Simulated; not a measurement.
# Li2CaH8Hf, a composed functional: a self-consistent calculation at fixed positions

Program: an electronic-structure code (development build), plane waves with its own PAW datasets. The cell is a known structure type with other elements put in, at an estimated volume. It was generated, and needn't be a real material.

## Input

Lengths are in Å, energies in eV and positions fractional. Keys for the starting density, mixing and convergence are left out.

```yaml
crystal:
  lattice:
    - [0.0, 4.78215, 0.0]
    - [4.78215, 0.0, 0.0]
    - [2.391075, 2.391075, -4.928341]
  atoms:
    - { symbol: Li, position: [0.5, 0.5, 0.0] }
    - { symbol: Ca, position: [0.0, 0.0, 0.0] }
    - { symbol: H, position: [0.557, 0.6979, 0.1796] }
    - { symbol: H, position: [0.3021, 0.7366, 0.8204] }
    - { symbol: H, position: [0.2634, 0.1225, 0.1796] }
    - { symbol: H, position: [0.8775, 0.443, 0.8204] }
    - { symbol: H, position: [0.0072, 0.609, 0.3592] }
    - { symbol: H, position: [0.391, 0.3664, 0.6408] }
    - { symbol: H, position: [0.6336, 0.0318, 0.3592] }
    - { symbol: H, position: [0.9682, 0.9928, 0.6408] }
    - { symbol: Hf, position: [0.25, 0.75, 0.5] }
    - { symbol: Li, position: [0.75, 0.25, 0.5] }
kpoints:
  mp_grid: { grid: [4, 4, 4], shift: [0.0, 0.0, 0.0] }
magnetization:
  spin_polarized: false
scf:
  occupations: { method: cold, width: 0.0269 }
  lower_state_search: "off"
hamiltonian:
  pseudopotentials: { kind: paw }
  xc: { exchange: { rpbe: 0.43, slater: 0.57 }, correlation: pbesol }
basis:
  ecutwfc: 420
```

## Result

- Free energy: -17871.7530 eV per cell, -1489.3128 eV per atom (its zero depends on the PAW datasets)
- Energy extrapolated to zero smearing: -17871.7530 eV per cell
- Valence electrons: 50
- k-points at the start of the run: 14
- Spin: not polarised

Electrons near each atom are the smooth valence density's integral over a sphere (radii in Å: Li 1.40, Ca 1.40, H 0.66, Hf 1.40). The spheres may overlap, only waves up to 11 Å⁻¹ are summed, and the values aren't ionic charges.

| Atom | Electrons |
|---|---|
| Li 1 | 2.95 |
| Ca 2 | 8.61 |
| H 3 | 0.67 |
| H 4 | 0.67 |
| H 5 | 0.67 |
| H 6 | 0.67 |
| H 7 | 0.68 |
| H 8 | 0.68 |
| H 9 | 0.68 |
| H 10 | 0.68 |
| Hf 11 | 24.09 |
| Li 12 | 2.94 |

Long-wave Fourier components of the smooth valence density, as its integral over the cell times exp(-iG·r), in electrons:

| h k l | d, Å | Re | Im |
|---|---|---|---|
| 0 0 1 | 4.928 | -14.9 | 0.00 |
| 0 1 0 | 4.303 | 4.89 | 19.2 |
| 0 1 1 | 4.303 | 4.89 | -19.2 |
| 1 0 0 | 4.303 | 4.89 | -19.2 |
| 1 0 1 | 4.303 | 4.89 | 19.2 |
| 1 1 1 | 3.381 | -12.6 | 0.00 |
| 1 -1 0 | 3.381 | -12.6 | 0.00 |
| 1 1 0 | 2.788 | 25.0 | -0.01 |
| 1 1 2 | 2.788 | 25.0 | 0.01 |
| 1 -1 1 | 2.788 | 25.0 | -0.01 |
| 1 -1 -1 | 2.788 | 25.0 | 0.01 |
| 0 1 2 | 2.708 | 2.59 | 13.1 |
| 0 1 -1 | 2.708 | 2.59 | -13.1 |
| 1 0 2 | 2.708 | 2.59 | -13.1 |

This state isn't known to be the ground state.
